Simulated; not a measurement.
# MnO2H, HSE06: a self-consistent calculation at fixed positions

Program: an electronic-structure code (development build), plane waves with its own PAW datasets. The cell is a known structure type with other elements put in, at an estimated volume. It was generated, and needn't be a real material.

## Input

Lengths are in Å, energies in eV and positions fractional. Keys for the starting density, mixing and convergence are left out.

```yaml
crystal:
  lattice:
    - [2.889385, 0.0, 0.0]
    - [-1.444692, 2.502282, 0.0]
    - [-1.444692, 0.834091, 4.442345]
  atoms:
    - { symbol: Mn, position: [0.0, 0.0, 0.0], spin: 4.5 }
    - { symbol: O, position: [0.4051, 0.5949, 0.2153] }
    - { symbol: O, position: [0.5949, 0.4051, 0.7847] }
    - { symbol: H, position: [0.5, 0.5, 0.5] }
kpoints:
  mp_grid: { grid: [7, 7, 4], shift: [0, 0, 0] }
magnetization:
  spin_polarized: true
scf:
  occupations: { method: fermi_dirac, width: 0.1425 }
hamiltonian:
  pseudopotentials: { kind: paw }
  xc: hse06
basis:
  ecutwfc: 420
```

## Result

- Free energy: -5048.6081 eV per cell, -1262.1520 eV per atom (its zero depends on the PAW datasets)
- Energy extrapolated to zero smearing: -5048.6073 eV per cell
- Valence electrons: 28
- k-points at the start of the run: 60
- Spin: collinear
- Total spin moment of the cell: about 4.0 μB

Electrons near each atom are the smooth valence density's integral over a sphere (radii in Å: Mn 1.40, O 0.95, H 0.66). The spheres may overlap, only waves up to 11 Å⁻¹ are summed, and the values aren't ionic charges. The spin moments are the program's own, from other spheres that don't overlap.

| Atom | Electrons | Spin moment, μB |
|---|---|---|
| Mn 1 | 15.69 | 3.31 |
| O 2 | 5.90 | 0.06 |
| O 3 | 5.90 | 0.06 |
| H 4 | 0.71 | 0.01 |

Long-wave Fourier components of the smooth valence density, as the integral over the cell of the density times exp(-iG·r), in electrons:

| h k l | d, Å | Re | Im |
|---|---|---|---|
| 0 0 1 | 4.442 | 13.8 | 0.00 |
| 1 0 0 | 2.459 | 2.14 | 0.00 |
| 1 -1 -1 | 2.459 | 2.14 | 0.00 |
| 0 1 0 | 2.459 | 2.14 | 0.00 |
| 1 0 -1 | 2.343 | 11.8 | 0.00 |
| 1 -1 0 | 2.343 | 11.7 | 0.00 |
| 0 1 1 | 2.343 | 11.8 | 0.00 |
| 0 0 2 | 2.221 | 2.27 | 0.00 |
| 1 0 1 | 2.001 | 3.33 | 0.00 |
| 1 -1 -2 | 2.001 | 3.38 | 0.00 |
| 0 1 -1 | 2.001 | 3.33 | 0.00 |
| 1 0 -2 | 1.824 | 11.9 | 0.00 |
| 1 -1 1 | 1.824 | 11.7 | 0.00 |
| 0 1 2 | 1.824 | 11.9 | 0.00 |

This state isn't known to be the ground state.
